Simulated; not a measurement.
# TePu, PBE: a self-consistent calculation at fixed positions

Program: an electronic-structure code (development build), plane waves with its own PAW datasets. The cell matches entry 1537643 of the Crystallography Open Database, at 1.037 times its volume per atom.

## Input

Lengths are in Å, energies in eV and positions fractional. Keys for the starting density, mixing and convergence are left out.

```yaml
crystal:
  lattice:
    - [0.0, 3.112806, 3.112806]
    - [3.112806, 0.0, 3.112806]
    - [3.112806, 3.112806, 0.0]
  atoms:
    - { symbol: Te, position: [0.5, 0.5, 0.5] }
    - { symbol: Pu, position: [0.0, 0.0, 0.0] }
kpoints:
  mp_grid: { grid: [5, 5, 5], shift: [0.0, 0.0, 0.0] }
magnetization:
  spin_polarized: false
scf:
  occupations: { method: fermi_dirac }
  lower_state_search: "off"
hamiltonian:
  pseudopotentials: { kind: paw }
  xc: pbe
basis:
  ecutwfc: 420
```

## Result

- Free energy: -22051.4042 eV per cell, -11025.7021 eV per atom (its zero depends on the PAW datasets)
- Energy extrapolated to zero smearing: -22051.0978 eV per cell
- Valence electrons: 32
- k-points at the start of the run: 10
- Spin: not polarised

Electrons near each atom are the smooth valence density's integral over a sphere (radii in Å: Te 1.40, Pu 1.40). The spheres may overlap, only waves up to 11 Å⁻¹ are summed, and the values aren't ionic charges.

| Atom | Electrons |
|---|---|
| Te 1 | 14.28 |
| Pu 2 | 13.22 |

Long-wave Fourier components of the smooth valence density, as the integral over the cell of the density times exp(-iG·r), in electrons:

| h k l | d, Å | Re | Im |
|---|---|---|---|
| 0 0 1 | 3.594 | -1.73 | 0.00 |
| 0 1 0 | 3.594 | -1.73 | 0.00 |
| 1 0 0 | 3.594 | -1.73 | 0.00 |
| 1 1 1 | 3.594 | -1.73 | 0.00 |
| 0 1 1 | 3.113 | 17.4 | 0.00 |
| 1 0 1 | 3.113 | 17.4 | 0.00 |
| 1 1 0 | 3.113 | 17.4 | 0.00 |
| 1 2 1 | 2.201 | 11.2 | 0.00 |
| 2 1 1 | 2.201 | 11.2 | 0.00 |
| 0 1 -1 | 2.201 | 11.2 | 0.00 |
| 1 0 -1 | 2.201 | 11.2 | 0.00 |
| 1 1 2 | 2.201 | 11.2 | 0.00 |
| 1 -1 0 | 2.201 | 11.2 | 0.00 |
| 0 1 2 | 1.877 | -2.45 | 0.00 |

This state isn't known to be the ground state.
